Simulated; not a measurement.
# Ga2S4Au, a composed functional: a self-consistent calculation at fixed positions

Program: an electronic-structure code (development build), plane waves with its own PAW datasets. The cell is a known structure type with other elements put in, then strained and with its atoms displaced. It was generated, and needn't be a real material.

## Input

Lengths are in Å, energies in eV and positions fractional. Keys for the starting density, mixing and convergence are left out.

```yaml
crystal:
  lattice:
    - [-0.053219, 5.195675, -0.090137]
    - [5.437219, -0.053219, 0.136935]
    - [2.562853, 2.65624, -5.526383]
  atoms:
    - { symbol: Ga, position: [0.740666, 0.25281, 0.497599] }
    - { symbol: S, position: [0.379949, 0.377071, 0.752195] }
    - { symbol: S, position: [0.591293, 0.100014, 0.269456] }
    - { symbol: S, position: [0.90315, 0.869386, 0.752426] }
    - { symbol: S, position: [0.153976, 0.636161, 0.19545] }
    - { symbol: Ga, position: [0.48512, 0.480322, 0.035221] }
    - { symbol: Au, position: [0.025571, 0.031481, 0.955598] }
kpoints:
  mp_grid: { grid: [4, 4, 3], shift: [0.0, 0.5, 0.0] }
magnetization:
  spin_polarized: false
scf:
  occupations: { method: fermi_dirac }
  lower_state_search: "off"
hamiltonian:
  pseudopotentials: { kind: paw }
  xc:
    exchange: { pbe: { weight: 1.0, kappa: 0.669, mu: 0.1578 } }
    correlation: lyp
basis:
  ecutwfc: 420
```

## Result

- Free energy: -24098.6463 eV per cell, -3442.6638 eV per atom (its zero depends on the PAW datasets)
- Energy extrapolated to zero smearing: -24098.5773 eV per cell
- Valence electrons: 69
- k-points at the start of the run: 24
- Spin: not polarised

Electrons near each atom are the smooth valence density's integral over a sphere (radii in Å: Ga 1.40, S 1.32, Au 1.40). The spheres may overlap, only waves up to 11 Å⁻¹ are summed, and the values aren't ionic charges.

| Atom | Electrons |
|---|---|
| Ga 1 | 12.05 |
| S 2 | 5.56 |
| S 3 | 5.31 |
| S 4 | 5.48 |
| S 5 | 5.55 |
| Ga 6 | 12.45 |
| Au 7 | 18.30 |

Long-wave Fourier components of the smooth valence density, as its integral over the cell times exp(-iG·r), in electrons:

| h k l | d, Å | Re | Im |
|---|---|---|---|
| 0 0 1 | 5.543 | 16.4 | 2.13 |
| 0 1 0 | 4.973 | 4.72 | -14.5 |
| 0 1 1 | 4.788 | 3.58 | 13.6 |
| 1 0 1 | 4.761 | 6.01 | -7.37 |
| 1 0 0 | 4.646 | 2.89 | 5.55 |
| 1 -1 0 | 3.789 | 13.6 | -1.12 |
| 1 1 1 | 3.719 | 13.5 | 0.22 |
| 1 -1 1 | 3.214 | 30.4 | 13.9 |
| 0 1 -1 | 3.126 | 1.18 | 1.93 |
| 1 1 0 | 3.102 | 29.7 | 8.95 |
| 1 1 2 | 3.074 | 30.5 | -9.60 |
| 1 0 2 | 3.057 | 0.58 | 15.8 |
| 1 -1 -1 | 3.049 | 28.2 | -10.9 |
| 0 1 2 | 2.989 | 3.45 | -0.41 |

This state isn't known to be the ground state.
